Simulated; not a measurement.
# O6Ba2MoMn, PBEsol with spin-orbit coupling: a self-consistent calculation at fixed positions

Program: an electronic-structure code (development build), plane waves with its own PAW datasets. The cell is strained, with displaced atoms. It was generated, and needn't be a real material.

## Input

Lengths are in Å, energies in eV and positions fractional. Keys for the starting density, mixing and convergence are left out.

```yaml
crystal:
  lattice:
    - [0.016766, 3.957507, 3.887189]
    - [4.09289, -0.048646, 3.952601]
    - [4.132171, 4.062199, -0.087926]
  atoms:
    - { symbol: O, position: [0.729445, 0.271103, 0.246236] }
    - { symbol: O, position: [0.266701, 0.740021, 0.27505] }
    - { symbol: O, position: [0.252505, 0.729429, 0.738111] }
    - { symbol: O, position: [0.738966, 0.262753, 0.737825] }
    - { symbol: O, position: [0.255821, 0.262501, 0.743976] }
    - { symbol: O, position: [0.710948, 0.732493, 0.280655] }
    - { symbol: Ba, position: [0.248133, 0.265596, 0.243318] }
    - { symbol: Ba, position: [0.744578, 0.769573, 0.743276] }
    - { symbol: Mo, position: [0.50737, 0.49893, 0.489901] }
    - { symbol: Mn, position: [0.005448, 0.005041, 0.990559] }
kpoints:
  mp_grid: { grid: [4, 4, 4], shift: [0.5, 0.0, 0.0] }
magnetization:
  noncollinear: true
  spin_orbit: true
scf:
  occupations: { method: fermi_dirac }
hamiltonian:
  pseudopotentials: { kind: paw_fr }
  xc: pbesol
basis:
  ecutwfc: 420
```

## Result

- Free energy: -23874.1241 eV per cell, -2387.4124 eV per atom (its zero depends on the PAW datasets)
- Energy extrapolated to zero smearing: -23874.0271 eV per cell
- Valence electrons: 85
- k-points at the start of the run: 32
- Spin: spinor wavefunctions, with every site's spin moment under 0.01 μB

Electrons near each atom are the smooth valence density's integral over a sphere (radii in Å: O 0.95, Ba 1.40, Mo 1.40, Mn 1.40). The spheres may overlap, only waves up to 11 Å⁻¹ are summed, and the values aren't ionic charges.

| Atom | Electrons |
|---|---|
| O 1 | 5.68 |
| O 2 | 5.73 |
| O 3 | 5.67 |
| O 4 | 5.68 |
| O 5 | 5.69 |
| O 6 | 5.81 |
| Ba 7 | 7.42 |
| Ba 8 | 7.42 |
| Mo 9 | 14.30 |
| Mn 10 | 14.48 |

Long-wave Fourier components of the smooth valence density, as its integral over the cell times exp(-iG·r), in electrons:

| h k l | d, Å | Re | Im |
|---|---|---|---|
| 0 0 1 | 4.747 | -0.68 | 0.30 |
| 0 1 0 | 4.687 | -0.93 | -0.52 |
| 1 1 1 | 4.608 | -1.46 | -0.40 |
| 1 0 0 | 4.583 | -1.17 | -0.20 |
| 0 1 1 | 4.104 | 21.3 | 0.12 |
| 1 0 1 | 4.032 | 21.4 | 1.73 |
| 1 1 0 | 3.962 | 21.5 | -1.15 |
| 1 1 2 | 2.896 | 15.4 | 0.43 |
| 0 1 -1 | 2.881 | 15.1 | -3.84 |
| 1 0 -1 | 2.858 | 15.1 | -3.25 |
| 1 -1 0 | 2.857 | 14.9 | 0.77 |
| 1 2 1 | 2.843 | 14.9 | -3.16 |
| 2 1 1 | 2.773 | 14.6 | 0.16 |
| 0 1 2 | 2.485 | 2.10 | 0.34 |

A later search on this cell and these settings reached a state 134 meV per atom lower, so the state above isn't the ground state.
